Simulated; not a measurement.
# Nb2O2Ag2Br2N2H6, r2SCAN: a self-consistent calculation at fixed positions

Program: an electronic-structure code (development build), plane waves with its own PAW datasets. The cell is a stack of two films. It was generated, and needn't be a real material.

## Input

Lengths are in Å, energies in eV and positions fractional. Keys for the starting density, mixing and convergence are left out.

```yaml
crystal:
  lattice:
    - [5.815206, -0.146584, 0.058441]
    - [0.099085, -4.026747, 0.008941]
    - [0.141607, -0.03205, 14.096894]
  atoms:
    - { symbol: Nb, position: [0.885928, 0.243515, 0.115216] }
    - { symbol: Nb, position: [0.885282, 0.259053, 0.369973] }
    - { symbol: O, position: [0.882522, 0.78011, 0.121259] }
    - { symbol: O, position: [0.893177, 0.726748, 0.379192] }
    - { symbol: Ag, position: [0.041634, 0.835926, 0.948086] }
    - { symbol: Ag, position: [0.559612, 0.528327, 0.915707] }
    - { symbol: Br, position: [0.061477, 0.2527, 0.832865] }
    - { symbol: Br, position: [0.550851, 0.279345, 0.58017] }
    - { symbol: "N", position: [0.039637, 0.757366, 0.615135] }
    - { symbol: "N", position: [0.549847, 0.762347, 0.787758] }
    - { symbol: H, position: [0.044274, 0.915024, 0.673091] }
    - { symbol: H, position: [0.537354, 0.643643, 0.73399] }
    - { symbol: H, position: [0.188636, 0.631951, 0.61403] }
    - { symbol: H, position: [0.71361, 0.897281, 0.786475] }
    - { symbol: H, position: [0.379931, 0.88985, 0.790152] }
    - { symbol: H, position: [0.895906, 0.684246, 0.615517] }
kpoints:
  mp_grid: { grid: [3, 5, 2], shift: [0.0, 0.5, 0.5] }
magnetization:
  spin_polarized: false
scf:
  occupations: { method: fermi_dirac, width: 0.0372 }
  lower_state_search: "off"
hamiltonian:
  pseudopotentials: { kind: paw }
  xc: r2scan
basis:
  ecutwfc: 500
```

## Result

- Free energy: -31919.1533 eV per cell, -1994.9471 eV per atom (its zero depends on the PAW datasets)
- Energy extrapolated to zero smearing: -31919.1430 eV per cell
- Valence electrons: 106
- k-points at the start of the run: 15
- Spin: not polarised

Electrons near each atom are the smooth valence density's integral over a sphere (radii in Å: Nb 1.40, O 0.95, Ag 1.40, Br 1.40, N 1.02, H 0.66). The spheres may overlap, only waves up to 11 Å⁻¹ are summed, and the values aren't ionic charges.

| Atom | Electrons |
|---|---|
| Nb 1 | 11.24 |
| Nb 2 | 11.07 |
| O 3 | 5.70 |
| O 4 | 5.69 |
| Ag 5 | 18.05 |
| Ag 6 | 18.03 |
| Br 7 | 6.20 |
| Br 8 | 6.00 |
| N 9 | 5.58 |
| N 10 | 5.50 |
| H 11 | 0.93 |
| H 12 | 1.20 |
| H 13 | 1.02 |
| H 14 | 0.77 |
| H 15 | 0.83 |
| H 16 | 1.20 |

Long-wave Fourier components of the smooth valence density, as its integral over the cell times exp(-iG·r), in electrons:

| h k l | d, Å | Re | Im |
|---|---|---|---|
| 0 0 1 | 14.095 | 27.7 | 12.0 |
| 0 0 2 | 7.047 | 17.8 | 21.2 |
| 1 0 0 | 5.809 | 24.9 | 22.8 |
| 1 0 1 | 5.409 | 16.6 | -17.8 |
| 1 0 -1 | 5.333 | -9.14 | 19.5 |
| 0 0 3 | 4.698 | 5.71 | 12.1 |
| 1 0 2 | 4.527 | 4.52 | -3.12 |
| 1 0 -2 | 4.439 | 7.56 | 3.74 |
| 0 1 0 | 4.023 | -6.75 | 11.0 |
| 0 1 1 | 3.872 | -15.7 | 7.62 |
| 0 1 -1 | 3.865 | 11.0 | 16.2 |
| 1 0 3 | 3.689 | 23.2 | -13.8 |
| 1 0 -3 | 3.618 | 0.66 | 10.6 |
| 0 0 4 | 3.524 | -33.3 | 11.4 |

This state isn't known to be the ground state.
